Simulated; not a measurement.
# Sc3Ag3Sn3, a composed functional: a self-consistent calculation at fixed positions

Program: an electronic-structure code (development build), plane waves with its own PAW datasets. The cell is strained, with displaced atoms. It was generated, and needn't be a real material.

## Input

Lengths are in Å, energies in eV and positions fractional. Keys for the starting density, mixing and convergence are left out.

```yaml
crystal:
  lattice:
    - [3.653403, 6.17466, 0.092449]
    - [-3.596765, 6.14196, -0.244321]
    - [0.206332, -0.053722, 4.455387]
  atoms:
    - { symbol: Sc, position: [0.599624, 0.435604, 0.593397] }
    - { symbol: Sc, position: [0.45204, 0.993289, 0.53577] }
    - { symbol: Sc, position: [0.06261, 0.581913, 0.428122] }
    - { symbol: Ag, position: [0.22298, 0.774171, 0.96089] }
    - { symbol: Ag, position: [0.757619, 0.986138, 0.071349] }
    - { symbol: Ag, position: [0.997181, 0.256026, 0.064244] }
    - { symbol: Sn, position: [0.629977, 0.676156, 0.975678] }
    - { symbol: Sn, position: [0.398525, 0.247833, 0.933276] }
    - { symbol: Sn, position: [0.007184, 0.985318, 0.517942] }
kpoints:
  mp_grid: { grid: [3, 3, 4], shift: [0.0, 0.0, 0.0] }
magnetization:
  spin_polarized: false
scf:
  occupations: { method: fermi_dirac, width: 0.0706 }
  lower_state_search: "off"
hamiltonian:
  pseudopotentials: { kind: paw }
  xc: { exchange: { rpw86: 0.36, pbe: 0.64 }, correlation: lyp }
basis:
  ecutwfc: 420
```

## Result

- Free energy: -47357.2705 eV per cell, -5261.9189 eV per atom (its zero depends on the PAW datasets)
- Energy extrapolated to zero smearing: -47357.2464 eV per cell
- Valence electrons: 132
- k-points at the start of the run: 19
- Spin: not polarised

Electrons near each atom are the smooth valence density's integral over a sphere (radii in Å: Sc 1.40, Ag 1.40, Sn 1.40). The spheres may overlap, only waves up to 11 Å⁻¹ are summed, and the values aren't ionic charges.

| Atom | Electrons |
|---|---|
| Sc 1 | 9.65 |
| Sc 2 | 9.75 |
| Sc 3 | 9.44 |
| Ag 4 | 18.25 |
| Ag 5 | 18.30 |
| Ag 6 | 18.09 |
| Sn 7 | 12.59 |
| Sn 8 | 12.69 |
| Sn 9 | 12.51 |

Long-wave Fourier components of the smooth valence density, as the integral over the cell of the density times exp(-iG·r), in electrons:

| h k l | d, Å | Re | Im |
|---|---|---|---|
| 1 0 0 | 6.262 | 6.94 | 0.73 |
| 0 1 0 | 6.203 | 18.4 | 2.43 |
| 1 1 0 | 6.157 | 11.2 | 1.28 |
| 0 0 1 | 4.440 | 31.0 | 0.95 |
| 0 1 -1 | 3.779 | 7.92 | 3.73 |
| 1 0 1 | 3.743 | 6.77 | -13.9 |
| 1 1 -1 | 3.645 | -2.83 | -10.3 |
| 1 -1 0 | 3.613 | 1.20 | 8.49 |
| 2 1 0 | 3.586 | 14.9 | -10.1 |
| 1 1 1 | 3.559 | 2.65 | 2.59 |
| 1 2 0 | 3.553 | -0.77 | 25.8 |
| 1 0 -1 | 3.512 | -8.74 | 18.4 |
| 0 1 1 | 3.462 | 2.02 | -4.76 |
| 2 0 0 | 3.131 | 10.2 | -10.9 |

This state isn't known to be the ground state.
